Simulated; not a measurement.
# Ba2In4Co2, PBE +U: a self-consistent calculation at fixed positions

Program: an electronic-structure code (development build), plane waves with its own PAW datasets. The cell is a known structure type with other elements put in, then strained and with its atoms displaced. It was generated, and needn't be a real material.

## Input

Lengths are in Å, energies in eV and positions fractional. Keys for the starting density, mixing and convergence are left out.

```yaml
crystal:
  lattice:
    - [4.373628, 0.030447, 0.007291]
    - [2.147277, -5.6904, -0.001384]
    - [-0.013257, -0.007042, -8.073866]
  atoms:
    - { symbol: Ba, position: [0.048135, 0.893728, 0.746808] }
    - { symbol: Ba, position: [0.928762, 0.116077, 0.257973] }
    - { symbol: In, position: [0.33371, 0.33619, 0.925443] }
    - { symbol: In, position: [0.656208, 0.666665, 0.450646] }
    - { symbol: In, position: [0.642871, 0.672909, 0.05644] }
    - { symbol: In, position: [0.337553, 0.336126, 0.555844] }
    - { symbol: Co, position: [0.781367, 0.459814, 0.738457], spin: 3, spin_axis: [-0.69587, -0.67349, -0.24935] }
    - { symbol: Co, position: [0.227024, 0.568385, 0.254214], spin: 3, spin_axis: [0.64534, 0.74139, -0.18406] }
kpoints:
  mp_grid: { grid: [5, 3, 3], shift: [0.0, 0.0, 0.5] }
magnetization:
  noncollinear: true
  spin_orbit: false
scf:
  occupations: { method: fermi_dirac }
hamiltonian:
  pseudopotentials: { kind: paw }
  xc: pbe
  hubbard:
    projectors: all-electron-ortho-atomic
    sites: [{ species: Co, l: d, u_eff: 2.37 }]
basis:
  ecutwfc: 420
```

## Result

- Free energy: -44540.9599 eV per cell, -5567.6200 eV per atom (its zero depends on the PAW datasets)
- Energy extrapolated to zero smearing: -44540.8849 eV per cell
- Valence electrons: 106
- k-points at the start of the run: 45
- Spin: spinor wavefunctions
- Total spin moment of the cell: about (0.1, 0.1, 0.0) μB

Electrons near each atom are the smooth valence density's integral over a sphere (radii in Å: Ba 1.40, In 1.40, Co 1.39). The spheres may overlap, only waves up to 11 Å⁻¹ are summed, and the values aren't ionic charges. The spin moments are the program's own, under a smooth weight round each atom that overlaps its neighbours', so an atom can show some of a neighbour's spin and they needn't add up to the total.

| Atom | Electrons | Spin moment (x, y, z), μB |
|---|---|---|
| Ba 1 | 7.44 | 0.01, 0.01, 0.00 |
| Ba 2 | 7.42 | -0.01, -0.01, 0.00 |
| In 3 | 11.53 | 0.01, 0.01, 0.00 |
| In 4 | 11.60 | 0.00, -0.01, 0.00 |
| In 5 | 11.52 | 0.00, 0.00, 0.00 |
| In 6 | 11.59 | 0.01, 0.01, 0.00 |
| Co 7 | 16.48 | -1.05, -1.12, -0.01 |
| Co 8 | 16.38 | 1.11, 1.18, 0.01 |

Eigenvalues of the Hubbard occupation matrices (spin and orbital together):

- Co 7 3d: 0.14 0.28 0.86 0.92 0.93 0.93 0.96 0.96 0.96 0.97
- Co 8 3d: 0.13 0.21 0.87 0.93 0.93 0.94 0.96 0.96 0.97 0.97

Long-wave Fourier components of the smooth valence density, as its integral over the cell times exp(-iG·r), in electrons:

| h k l | d, Å | Re | Im |
|---|---|---|---|
| 0 0 1 | 8.074 | -2.93 | 1.69 |
| 0 1 0 | 5.705 | -40.1 | 2.66 |
| 0 1 1 | 4.663 | 16.4 | -0.87 |
| 0 1 -1 | 4.656 | -13.0 | 2.27 |
| 1 0 0 | 4.103 | -6.18 | -0.38 |
| 1 1 0 | 4.065 | -2.08 | -0.62 |
| 0 0 2 | 4.037 | -11.3 | -0.14 |
| 1 0 -1 | 3.663 | 12.4 | -1.77 |
| 1 0 1 | 3.652 | -13.7 | -0.15 |
| 1 1 -1 | 3.634 | -12.6 | 4.32 |
| 1 1 1 | 3.627 | 12.6 | -3.95 |
| 0 1 2 | 3.298 | 7.96 | 0.49 |
| 0 1 -2 | 3.293 | 5.30 | -1.14 |
| 1 -1 0 | 2.890 | 19.9 | 1.44 |

This state isn't known to be the ground state.
